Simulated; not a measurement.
# CoSiCu2Te4, PBE with spin-orbit coupling: a self-consistent calculation at fixed positions

Program: an electronic-structure code (development build), plane waves with its own PAW datasets. The cell is a known structure type with other elements put in, at an estimated volume. It was generated, and needn't be a real material.

## Input

Lengths are in Å, energies in eV and positions fractional. Keys for the starting density, mixing and convergence are left out.

```yaml
crystal:
  lattice:
    - [0.0, 5.798746, 0.0]
    - [5.798746, 0.0, 0.0]
    - [2.899373, 2.899373, -5.681547]
  atoms:
    - { symbol: Co, position: [0.0, 0.0, 0.0] }
    - { symbol: Si, position: [0.5, 0.5, 0.0] }
    - { symbol: Cu, position: [0.75, 0.25, 0.5] }
    - { symbol: Cu, position: [0.25, 0.75, 0.5] }
    - { symbol: Te, position: [0.3931, 0.3931, 0.7534] }
    - { symbol: Te, position: [0.6069, 0.1465, 0.2466] }
    - { symbol: Te, position: [0.8535, 0.8535, 0.7534] }
    - { symbol: Te, position: [0.1465, 0.6069, 0.2466] }
kpoints:
  mp_grid: { grid: [4, 4, 3], shift: [0.5, 0.5, 0.5] }
magnetization:
  noncollinear: true
  spin_orbit: true
scf:
  occupations: { method: fermi_dirac }
hamiltonian:
  pseudopotentials: { kind: paw_fr }
  xc: pbe
basis:
  ecutwfc: 420
```

## Result

- Free energy: -46942.4201 eV per cell, -5867.8025 eV per atom (its zero depends on the PAW datasets)
- Energy extrapolated to zero smearing: -46942.2956 eV per cell
- Valence electrons: 123
- k-points at the start of the run: 16
- Spin: spinor wavefunctions, with every site's spin moment under 0.01 μB

Electrons near each atom are the smooth valence density's integral over a sphere (radii in Å: Co 1.39, Si 1.40, Cu 1.40, Te 1.40). The spheres may overlap, only waves up to 11 Å⁻¹ are summed, and the values aren't ionic charges.

| Atom | Electrons |
|---|---|
| Co 1 | 16.39 |
| Si 2 | 3.99 |
| Cu 3 | 18.72 |
| Cu 4 | 18.72 |
| Te 5 | 14.33 |
| Te 6 | 14.33 |
| Te 7 | 14.33 |
| Te 8 | 14.33 |

Long-wave Fourier components of the smooth valence density, as its integral over the cell times exp(-iG·r), in electrons:

| h k l | d, Å | Re | Im |
|---|---|---|---|
| 0 0 1 | 5.681 | -15.6 | 0.00 |
| 0 1 0 | 5.165 | 8.05 | 0.00 |
| 0 1 1 | 5.165 | 8.05 | 0.00 |
| 1 0 0 | 5.165 | 8.05 | 0.00 |
| 1 0 1 | 5.165 | 8.05 | 0.00 |
| 1 1 1 | 4.100 | -15.7 | 0.00 |
| 1 -1 0 | 4.100 | -15.7 | 0.00 |
| 1 1 0 | 3.325 | 45.0 | 40.1 |
| 1 1 2 | 3.325 | 45.0 | -40.1 |
| 1 -1 1 | 3.325 | 45.0 | 40.1 |
| 1 -1 -1 | 3.325 | 45.0 | -40.1 |
| 0 1 2 | 3.171 | 15.1 | 0.00 |
| 0 1 -1 | 3.171 | 15.1 | 0.00 |
| 1 0 2 | 3.171 | 15.1 | 0.00 |

This state isn't known to be the ground state.
